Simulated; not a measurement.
# RhTm, PBE: a self-consistent calculation at fixed positions

Program: an electronic-structure code (development build), plane waves with its own PAW datasets. The cell is a known structure type with other elements put in, then strained and with its atoms displaced. It was generated, and needn't be a real material.

## Input

Lengths are in Å, energies in eV and positions fractional. Keys for the starting density, mixing and convergence are left out.

```yaml
crystal:
  lattice:
    - [3.207984, -0.001585, 0.007911]
    - [-0.001585, 3.213084, 0.006498]
    - [0.007911, 0.006498, 3.212086]
  atoms:
    - { symbol: Rh, position: [0.980451, 0.984521, 0.969548], spin: 1.0 }
    - { symbol: Tm, position: [0.492883, 0.489128, 0.493218], spin: -2.0 }
kpoints:
  mp_grid: { grid: [6, 6, 6], shift: [0.0, 0.0, 0.5] }
magnetization:
  spin_polarized: true
scf:
  occupations: { method: gaussian, width: 0.0623 }
hamiltonian:
  pseudopotentials: { kind: paw }
  xc: pbe
basis:
  ecutwfc: 420
```

## Result

- Free energy: -19315.2745 eV per cell, -9657.6373 eV per atom (its zero depends on the PAW datasets)
- Energy extrapolated to zero smearing: -19315.2684 eV per cell
- Valence electrons: 40
- k-points at the start of the run: 108
- Spin: collinear
- Total spin moment of the cell: about -1.5 μB

Electrons near each atom are the smooth valence density's integral over a sphere (radii in Å: Rh 1.40, Tm 1.40). The spheres may overlap, only waves up to 11 Å⁻¹ are summed, and the values aren't ionic charges. The spin moments are the program's own, from other spheres that don't overlap.

| Atom | Electrons | Spin moment, μB |
|---|---|---|
| Rh 1 | 16.48 | -0.04 |
| Tm 2 | 21.27 | -1.51 |

Long-wave Fourier components of the smooth valence density, as its integral over the cell times exp(-iG·r), in electrons:

| h k l | d, Å | Re | Im |
|---|---|---|---|
| 0 1 0 | 3.213 | -5.01 | -0.01 |
| 0 0 1 | 3.212 | -5.21 | 1.47 |
| 1 0 0 | 3.208 | -5.06 | 0.67 |
| 0 1 1 | 2.276 | 20.6 | 3.72 |
| 1 0 1 | 2.275 | 20.5 | 3.61 |
| 1 -1 0 | 2.271 | 20.9 | -0.10 |
| 1 1 0 | 2.269 | 20.6 | 3.20 |
| 0 1 -1 | 2.267 | 20.8 | -0.42 |
| 1 0 -1 | 2.264 | 20.8 | -0.52 |
| 1 1 1 | 1.859 | -5.18 | 0.69 |
| 1 -1 1 | 1.855 | -4.97 | 1.06 |
| 1 -1 -1 | 1.854 | -4.89 | -0.26 |
| 1 1 -1 | 1.848 | -4.79 | -0.58 |
| 0 2 0 | 1.607 | 13.2 | 2.07 |

This state isn't known to be the ground state. An open f shell has many self-consistent states, and a run often ends in a higher one.
